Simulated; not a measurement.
# NdCo5, PBE: a self-consistent calculation at fixed positions

Program: an electronic-structure code (development build), plane waves with its own PAW datasets. The cell matches entry 1523965 of the Crystallography Open Database, at 1.011 times its volume per atom.

## Input

Lengths are in Å, energies in eV and positions fractional. Keys for the starting density, mixing and convergence are left out.

```yaml
crystal:
  lattice:
    - [5.04433913, 0.0, 0.0]
    - [-2.52216957, 4.36852214, 0.0]
    - [0.0, 0.0, 3.98448594]
  atoms:
    - { symbol: Nd, position: [0.0, 0.0, 0.0], spin: 3.0 }
    - { symbol: Co, position: [0.5, 0.0, 0.5], spin: -3.0 }
    - { symbol: Co, position: [0.5, 0.5, 0.5], spin: 3.0 }
    - { symbol: Co, position: [0.0, 0.5, 0.5], spin: -3.0 }
    - { symbol: Co, position: [0.3333, 0.6667, 0.0], spin: 3.0 }
    - { symbol: Co, position: [0.6666, 0.3333, 0.0], spin: -3.0 }
kpoints:
  mp_grid: { grid: [4, 4, 5], shift: [0.0, 0.0, 0.0] }
magnetization:
  spin_polarized: true
scf:
  occupations: { method: tetrahedron }
hamiltonian:
  pseudopotentials: { kind: paw }
  xc: pbe
basis:
  ecutwfc: 420
```

## Result

- Free energy: -32962.1038 eV per cell, -5493.6840 eV per atom (its zero depends on the PAW datasets)
- Valence electrons: 99
- k-points at the start of the run: 42 (the crystal's symmetry wasn't imposed)
- Spin: collinear
- Total spin moment of the cell: about -4.1 μB

Electrons near each atom are the smooth valence density's integral over a sphere (radii in Å: Nd 1.40, Co 1.39). The spheres may overlap, only waves up to 11 Å⁻¹ are summed, and the values aren't ionic charges. The spin moments are the program's own, from other spheres that don't overlap.

| Atom | Electrons | Spin moment, μB |
|---|---|---|
| Nd 1 | 11.66 | 3.28 |
| Co 2 | 16.84 | -1.62 |
| Co 3 | 16.84 | -1.62 |
| Co 4 | 16.84 | -1.62 |
| Co 5 | 16.85 | -1.68 |
| Co 6 | 16.85 | -1.68 |

Long-wave Fourier components of the smooth valence density, as its integral over the cell times exp(-iG·r), in electrons:

| h k l | d, Å | Re | Im |
|---|---|---|---|
| 1 -1 0 | 4.369 | -19.7 | 0.00 |
| 1 0 0 | 4.369 | -19.7 | 0.00 |
| 0 1 0 | 4.369 | -19.7 | 0.00 |
| 0 0 1 | 3.985 | -5.34 | 0.00 |
| 1 -1 1 | 2.944 | 6.42 | 0.00 |
| 1 -1 -1 | 2.944 | 6.42 | 0.00 |
| 1 0 1 | 2.944 | 6.42 | 0.00 |
| 1 0 -1 | 2.944 | 6.42 | 0.00 |
| 0 1 1 | 2.944 | 6.43 | 0.00 |
| 0 1 -1 | 2.944 | 6.42 | 0.00 |
| 2 -1 0 | 2.522 | 16.4 | 0.01 |
| 1 -2 0 | 2.522 | 16.4 | 0.01 |
| 1 1 0 | 2.522 | 16.4 | 0.01 |
| 2 -2 0 | 2.184 | 24.3 | -0.01 |

This state isn't known to be the ground state. An open f shell has many self-consistent states, and a run often ends in a higher one.
